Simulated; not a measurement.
# Pd3CeGa3OsBr6, a composed functional: a self-consistent calculation at fixed positions

Program: an electronic-structure code (development build), plane waves with its own PAW datasets. The cell is a stack of two films. It was generated, and needn't be a real material.

## Input

Lengths are in Å, energies in eV and positions fractional. Keys for the starting density, mixing and convergence are left out.

```yaml
crystal:
  lattice:
    - [7.128756, 0.00556, -0.087744]
    - [0.253184, -6.765846, -0.03043]
    - [-0.098402, 0.032116, 7.874707]
  atoms:
    - { symbol: Pd, position: [0.613817, 0.201479, 0.067675] }
    - { symbol: Pd, position: [0.945907, 0.88247, 0.056848] }
    - { symbol: Ce, position: [0.287004, 0.540642, 0.064393] }
    - { symbol: Ga, position: [0.781049, 0.535693, 0.072401] }
    - { symbol: Ga, position: [0.603866, 0.85194, 0.207362] }
    - { symbol: Ga, position: [0.274697, 0.056979, 0.066615] }
    - { symbol: Os, position: [0.738658, 0.567653, 0.53593] }
    - { symbol: Br, position: [0.192807, 0.942421, 0.807502] }
    - { symbol: Br, position: [0.056827, 0.37895, 0.59847] }
    - { symbol: Br, position: [0.958488, 0.896191, 0.43522] }
    - { symbol: Br, position: [0.660284, 0.713856, 0.863568] }
    - { symbol: Br, position: [0.394343, 0.770237, 0.457319] }
    - { symbol: Br, position: [0.504439, 0.2379, 0.614925] }
    - { symbol: Pd, position: [0.228876, 0.066142, 0.516023] }
kpoints:
  mp_grid: { grid: [3, 3, 3], shift: [0.5, 0.0, 0.5] }
magnetization:
  spin_polarized: false
scf:
  occupations: { method: fermi_dirac }
  lower_state_search: "off"
hamiltonian:
  pseudopotentials: { kind: paw }
  xc:
    exchange: { pbe: { weight: 1.0, kappa: 0.972, mu: 0.2553 } }
    correlation: pbesol
basis:
  ecutwfc: 420
```

## Result

- Free energy: -67408.6394 eV per cell, -4814.9028 eV per atom (its zero depends on the PAW datasets)
- Energy extrapolated to zero smearing: -67408.3088 eV per cell
- Valence electrons: 163
- k-points at the start of the run: 14
- Spin: not polarised

Electrons near each atom are the smooth valence density's integral over a sphere (radii in Å: Pd 1.40, Ce 1.40, Ga 1.40, Os 1.40, Br 1.40). The spheres may overlap, only waves up to 11 Å⁻¹ are summed, and the values aren't ionic charges.

| Atom | Electrons |
|---|---|
| Pd 1 | 17.18 |
| Pd 2 | 17.18 |
| Ce 3 | 9.20 |
| Ga 4 | 12.19 |
| Ga 5 | 11.92 |
| Ga 6 | 12.10 |
| Os 7 | 14.33 |
| Br 8 | 6.28 |
| Br 9 | 6.13 |
| Br 10 | 6.13 |
| Br 11 | 6.24 |
| Br 12 | 6.25 |
| Br 13 | 6.09 |
| Pd 14 | 17.61 |

Long-wave Fourier components of the smooth valence density, as its integral over the cell times exp(-iG·r), in electrons:

| h k l | d, Å | Re | Im |
|---|---|---|---|
| 0 0 1 | 7.873 | 19.5 | -19.9 |
| 1 0 0 | 7.122 | -7.41 | 7.59 |
| 0 1 0 | 6.766 | 22.4 | 12.0 |
| 1 0 -1 | 5.347 | -14.1 | 8.14 |
| 1 0 1 | 5.218 | 6.42 | 22.0 |
| 0 1 -1 | 5.152 | -2.50 | 13.1 |
| 0 1 1 | 5.111 | 14.6 | -6.90 |
| 1 1 0 | 4.997 | -11.6 | -19.5 |
| 1 -1 0 | 4.819 | 20.2 | -43.0 |
| 1 1 -1 | 4.264 | -0.20 | 28.8 |
| 1 1 1 | 4.175 | 18.1 | 33.6 |
| 1 -1 -1 | 4.130 | -11.6 | -3.97 |
| 1 -1 1 | 4.090 | 0.48 | 0.35 |
| 0 0 2 | 3.936 | 56.7 | -49.3 |

This state isn't known to be the ground state.
